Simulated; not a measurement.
# Nd2Ga2, LDA +U: a self-consistent calculation at fixed positions

Program: an electronic-structure code (development build), plane waves with its own PAW datasets. The cell matches entry 2300737 of the Crystallography Open Database, at 0.999 times its volume per atom.

## Input

Lengths are in Å, energies in eV and positions fractional. Keys for the starting density, mixing and convergence are left out.

```yaml
crystal:
  lattice:
    - [2.0919034, 5.95444021, 0.0]
    - [2.0919034, -5.95444021, 0.0]
    - [0.0, 0.0, -4.18400671]
  atoms:
    - { symbol: Nd, position: [0.34572, 0.65428, 0.75], spin: 3.0 }
    - { symbol: Nd, position: [0.65428, 0.34572, 0.25], spin: 3.0 }
    - { symbol: Ga, position: [0.05794, 0.94206, 0.75] }
    - { symbol: Ga, position: [0.94206, 0.05794, 0.25] }
  symmetry: { detect: false, time_reversal: true }
kpoints:
  mp_grid: { grid: [5, 5, 4], shift: [0.0, 0.0, 0.0] }
magnetization:
  spin_polarized: true
scf:
  occupations: { method: methfessel_paxton, width: 0.0111 }
  lower_state_search: "off"
hamiltonian:
  pseudopotentials: { kind: paw }
  xc: lda
  hubbard:
    projectors: all-electron-ortho-atomic
    sites: [{ species: Nd, l: f, u: 6.35, j: 0.74 }]
basis:
  ecutwfc: 420
```

## Result

- Free energy: -21703.5267 eV per cell, -5425.8817 eV per atom (its zero depends on the PAW datasets)
- Energy extrapolated to zero smearing: -21703.5267 eV per cell
- Valence electrons: 54
- k-points at the start of the run: 51
- Spin: collinear
- Total spin moment of the cell: about 7.0 μB

Electrons near each atom are the smooth valence density's integral over a sphere (radii in Å: Nd 1.40, Ga 1.40). The spheres may overlap, only waves up to 11 Å⁻¹ are summed, and the values aren't ionic charges. The spin moments are the program's own, from other spheres that don't overlap.

| Atom | Electrons | Spin moment, μB |
|---|---|---|
| Nd 1 | 11.46 | 3.18 |
| Nd 2 | 11.46 | 3.18 |
| Ga 3 | 12.20 | -0.01 |
| Ga 4 | 12.20 | -0.01 |

Long-wave Fourier components of the smooth valence density, as its integral over the cell times exp(-iG·r), in electrons:

| h k l | d, Å | Re | Im |
|---|---|---|---|
| 1 -1 0 | 5.954 | 9.50 | 0.00 |
| 0 1 0 | 3.947 | 9.63 | 0.00 |
| 1 0 0 | 3.947 | 9.63 | 0.00 |
| 1 -1 1 | 3.423 | -0.98 | 0.00 |
| 1 -1 -1 | 3.423 | 0.98 | 0.00 |
| 2 -2 0 | 2.977 | -7.57 | 0.00 |
| 1 -2 0 | 2.880 | 20.0 | 0.00 |
| 2 -1 0 | 2.880 | 20.0 | 0.00 |
| 0 1 1 | 2.871 | -16.4 | 0.00 |
| 0 1 -1 | 2.871 | 16.4 | 0.00 |
| 1 0 1 | 2.871 | 16.4 | 0.00 |
| 1 0 -1 | 2.871 | -16.4 | 0.00 |
| 2 -2 1 | 2.426 | 22.1 | 0.00 |
| 2 -2 -1 | 2.426 | -22.1 | 0.00 |

This state isn't known to be the ground state. An open f shell has many self-consistent states, and a run often ends in a higher one.
